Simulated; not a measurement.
# AgLa, r2SCAN: a self-consistent calculation at fixed positions

Program: an electronic-structure code (development build), plane waves with its own PAW datasets. The cell is a known structure type with other elements put in, at an estimated volume, with no exact symmetry. It was generated, and needn't be a real material.

## Input

Lengths are in Å, energies in eV and positions fractional. Keys for the starting density, mixing and convergence are left out.

```yaml
crystal:
  lattice:
    - [3.7543294, -0.04012582, -0.0004339]
    - [-0.04012582, 3.81507371, -0.01905747]
    - [-0.0004339, -0.01905747, 3.88224266]
  atoms:
    - { symbol: Ag, position: [0.994892, 0.006127, 0.992883] }
    - { symbol: La, position: [0.49799, 0.494112, 0.495946] }
kpoints:
  mp_grid: { grid: [5, 5, 5], shift: [0.0, 0.5, 0.0] }
magnetization:
  spin_polarized: false
scf:
  occupations: { method: fermi_dirac }
  lower_state_search: "off"
hamiltonian:
  pseudopotentials: { kind: paw }
  xc: r2scan
basis:
  ecutwfc: 500
```

## Result

- Free energy: -13869.1593 eV per cell, -6934.5796 eV per atom (its zero depends on the PAW datasets)
- Energy extrapolated to zero smearing: -13869.1262 eV per cell
- Valence electrons: 30
- k-points at the start of the run: 63
- Spin: not polarised

Electrons near each atom are the smooth valence density's integral over a sphere (radii in Å: Ag 1.40, La 1.40). The spheres may overlap, only waves up to 11 Å⁻¹ are summed, and the values aren't ionic charges.

| Atom | Electrons |
|---|---|
| Ag 1 | 18.11 |
| La 2 | 8.16 |

Long-wave Fourier components of the smooth valence density, as its integral over the cell times exp(-iG·r), in electrons:

| h k l | d, Å | Re | Im |
|---|---|---|---|
| 0 0 1 | 3.882 | 9.10 | 0.52 |
| 0 1 0 | 3.814 | 9.11 | -0.78 |
| 1 0 0 | 3.754 | 9.11 | 0.40 |
| 0 1 -1 | 2.734 | 15.0 | -0.94 |
| 0 1 1 | 2.707 | 14.9 | 0.27 |
| 1 -1 0 | 2.704 | 14.8 | 0.74 |
| 1 0 -1 | 2.699 | 14.8 | -0.19 |
| 1 0 1 | 2.698 | 14.8 | 1.01 |
| 1 1 0 | 2.647 | 14.5 | 0.08 |
| 1 -1 1 | 2.226 | 7.27 | 1.09 |
| 1 -1 -1 | 2.212 | 7.30 | 0.35 |
| 1 1 -1 | 2.195 | 7.25 | -0.53 |
| 1 1 1 | 2.180 | 7.23 | 0.20 |
| 0 0 2 | 1.941 | 9.16 | 0.78 |

This state isn't known to be the ground state.
